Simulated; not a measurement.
# H8O16S4, r2SCAN: a self-consistent calculation at fixed positions

Program: an electronic-structure code (development build), plane waves with its own PAW datasets. The cell is a slab in vacuum. It was generated, and needn't be a real material.

## Input

Lengths are in Å, energies in eV and positions fractional. Keys for the starting density, mixing and convergence are left out.

```yaml
crystal:
  lattice:
    - [8.709416, 0.0, 0.0]
    - [0.331039, -4.788489, 0.0]
    - [0.0, 0.0, 24.87853913]
  atoms:
    - { symbol: H, position: [0.847521, 0.838875, 0.34165993] }
    - { symbol: H, position: [0.702551, 0.263577, 0.50521457] }
    - { symbol: H, position: [0.568941, 0.770901, 0.42543456] }
    - { symbol: H, position: [0.428801, 0.237784, 0.5932489] }
    - { symbol: H, position: [0.097626, 0.379304, 0.39442102] }
    - { symbol: H, position: [0.95524, 0.816831, 0.55794387] }
    - { symbol: H, position: [0.241944, 0.887546, 0.47858314] }
    - { symbol: H, position: [0.103, 0.369139, 0.64096448] }
    - { symbol: O, position: [0.784295, 0.040715, 0.38696941] }
    - { symbol: O, position: [0.647892, 0.505459, 0.55122668] }
    - { symbol: O, position: [0.606486, 0.465333, 0.41444143] }
    - { symbol: O, position: [0.476495, 0.881798, 0.57900909] }
    - { symbol: O, position: [0.169504, 0.146689, 0.35065813] }
    - { symbol: O, position: [0.018103, 0.603577, 0.51603999] }
    - { symbol: O, position: [0.21661, 0.206936, 0.49075159] }
    - { symbol: O, position: [0.05958, 0.673809, 0.65834007] }
    - { symbol: S, position: [0.678746, 0.177364, 0.42767836] }
    - { symbol: S, position: [0.533113, 0.677634, 0.59527833] }
    - { symbol: S, position: [0.12471, 0.477279, 0.48357657] }
    - { symbol: S, position: [0.97529, 0.961106, 0.64932362] }
    - { symbol: O, position: [0.750003, 0.164475, 0.48038535] }
    - { symbol: O, position: [0.608332, 0.616509, 0.64556637] }
    - { symbol: O, position: [0.529081, 0.986274, 0.43220383] }
    - { symbol: O, position: [0.411118, 0.441233, 0.59664638] }
    - { symbol: O, position: [0.045906, 0.465292, 0.43190019] }
    - { symbol: O, position: [0.917831, 0.964538, 0.58793965] }
    - { symbol: O, position: [0.262328, 0.71323, 0.47703993] }
    - { symbol: O, position: [0.1167, 0.146206, 0.63577223] }
kpoints:
  mp_grid: { grid: [2, 4, 1], shift: [0.5, 0.5, 0.0] }
magnetization:
  spin_polarized: false
scf:
  occupations: { method: fermi_dirac }
  lower_state_search: "off"
hamiltonian:
  pseudopotentials: { kind: paw }
  xc: r2scan
efield:
  axis: 3
  dipole_correction: true
basis:
  ecutwfc: 500
```

## Result

- Free energy: -12817.0334 eV per cell, -457.7512 eV per atom (its zero depends on the PAW datasets)
- Energy extrapolated to zero smearing: -12816.7658 eV per cell
- Valence electrons: 128
- k-points at the start of the run: 4
- Spin: not polarised

Electrons near each atom are the smooth valence density's integral over a sphere (radii in Å: H 0.66, O 0.95, S 1.32). The spheres may overlap, only waves up to 11 Å⁻¹ are summed, and the values aren't ionic charges.

| Atom | Electrons |
|---|---|
| H 1 | 0.32 |
| H 2 | 1.33 |
| H 3 | 0.81 |
| H 4 | 0.98 |
| H 5 | 0.74 |
| H 6 | 0.82 |
| H 7 | 1.45 |
| H 8 | 0.80 |
| O 9 | 5.87 |
| O 10 | 5.66 |
| O 11 | 5.86 |
| O 12 | 6.52 |
| O 13 | 5.20 |
| O 14 | 6.16 |
| O 15 | 5.91 |
| O 16 | 5.83 |
| S 17 | 9.29 |
| S 18 | 11.13 |
| S 19 | 10.03 |
| S 20 | 7.41 |
| O 21 | 6.25 |
| O 22 | 5.93 |
| O 23 | 5.85 |
| O 24 | 5.99 |
| O 25 | 6.09 |
| O 26 | 5.92 |
| O 27 | 6.03 |
| O 28 | 5.91 |

Long-wave Fourier components of the smooth valence density, as its integral over the cell times exp(-iG·r), in electrons:

| h k l | d, Å | Re | Im |
|---|---|---|---|
| 0 0 1 | 24.878 | -106 | 12.1 |
| 0 0 2 | 12.439 | 53.1 | -12.8 |
| 1 0 0 | 8.689 | 4.39 | 0.89 |
| 0 0 3 | 8.293 | -2.29 | 0.88 |
| 1 0 1 | 8.203 | 1.84 | 0.74 |
| 1 0 -1 | 8.203 | -3.71 | -3.08 |
| 1 0 2 | 7.123 | -9.84 | 0.38 |
| 1 0 -2 | 7.123 | -0.21 | 1.22 |
| 0 0 4 | 6.220 | -21.9 | 14.5 |
| 1 0 3 | 5.999 | 9.85 | -1.56 |
| 1 0 -3 | 5.999 | -0.03 | 6.27 |
| 1 0 4 | 5.057 | 2.92 | -1.67 |
| 1 0 -4 | 5.057 | 6.94 | -15.6 |
| 0 0 5 | 4.976 | 17.8 | -22.2 |

This state isn't known to be the ground state.
